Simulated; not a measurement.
# K4O6Sn4, PBE: a self-consistent calculation at fixed positions

Program: an electronic-structure code (development build), plane waves with its own PAW datasets. The cell is a known structure type with other elements put in, then strained and with its atoms displaced. It was generated, and needn't be a real material.

## Input

Lengths are in Å, energies in eV and positions fractional. Keys for the starting density, mixing and convergence are left out.

```yaml
crystal:
  lattice:
    - [-4.053027, 3.976798, 4.047978]
    - [4.047171, -3.969801, 4.035126]
    - [4.018378, 3.935152, -4.040981]
  atoms:
    - { symbol: K, position: [0.055281, 0.039502, 0.05759] }
    - { symbol: K, position: [0.53123, 0.031165, 0.493673] }
    - { symbol: K, position: [0.460752, 0.479291, 0.007611] }
    - { symbol: K, position: [0.006304, 0.483467, 0.543121] }
    - { symbol: O, position: [0.26666, 0.547971, 0.308703] }
    - { symbol: O, position: [0.739469, 0.958209, 0.190901] }
    - { symbol: O, position: [0.316694, 0.264169, 0.562513] }
    - { symbol: O, position: [0.184979, 0.767225, 0.952241] }
    - { symbol: O, position: [0.57392, 0.307619, 0.281481] }
    - { symbol: O, position: [0.98714, 0.217262, 0.748234] }
    - { symbol: Sn, position: [0.500904, 0.465282, 0.487729] }
    - { symbol: Sn, position: [0.516785, 0.0382, 0.011356] }
    - { symbol: Sn, position: [0.988947, 0.48693, 0.00587] }
    - { symbol: Sn, position: [0.986916, 0.950652, 0.476337] }
kpoints:
  mp_grid: { grid: [3, 3, 3], shift: [0.5, 0.5, 0.5] }
magnetization:
  spin_polarized: false
scf:
  occupations: { method: fermi_dirac }
  lower_state_search: "off"
hamiltonian:
  pseudopotentials: { kind: paw }
  xc: pbe
basis:
  ecutwfc: 420
```

## Result

- Free energy: -33654.5186 eV per cell, -2403.8942 eV per atom (its zero depends on the PAW datasets)
- Energy extrapolated to zero smearing: -33654.5131 eV per cell
- Valence electrons: 128
- k-points at the start of the run: 14
- Spin: not polarised

Electrons near each atom are the smooth valence density's integral over a sphere (radii in Å: K 1.40, O 0.95, Sn 1.40). The spheres may overlap, only waves up to 11 Å⁻¹ are summed, and the values aren't ionic charges.

| Atom | Electrons |
|---|---|
| K 1 | 7.98 |
| K 2 | 7.94 |
| K 3 | 7.95 |
| K 4 | 7.98 |
| O 5 | 5.68 |
| O 6 | 5.69 |
| O 7 | 5.71 |
| O 8 | 5.62 |
| O 9 | 5.88 |
| O 10 | 5.65 |
| Sn 11 | 13.04 |
| Sn 12 | 12.56 |
| Sn 13 | 12.32 |
| Sn 14 | 12.19 |

Long-wave Fourier components of the smooth valence density, as its integral over the cell times exp(-iG·r), in electrons:

| h k l | d, Å | Re | Im |
|---|---|---|---|
| 1 0 -1 | 5.713 | 0.01 | -11.8 |
| 0 1 0 | 5.705 | -1.61 | -15.2 |
| 1 -1 0 | 5.673 | 0.04 | 0.96 |
| 1 0 0 | 5.659 | -0.52 | -7.36 |
| 0 1 -1 | 5.649 | 1.33 | 8.87 |
| 0 0 1 | 5.624 | -1.06 | -11.4 |
| 1 1 -1 | 4.042 | -24.5 | -0.80 |
| 1 -1 -1 | 4.033 | -22.5 | 5.81 |
| 1 -1 1 | 3.956 | -22.8 | -0.76 |
| 2 -1 -1 | 3.295 | -4.48 | 8.93 |
| 2 0 -1 | 3.295 | 2.94 | -11.7 |
| 1 -2 0 | 3.290 | 2.65 | 5.04 |
| 0 2 -1 | 3.288 | -1.91 | 5.04 |
| 1 1 0 | 3.282 | 4.33 | 18.6 |

This state isn't known to be the ground state.
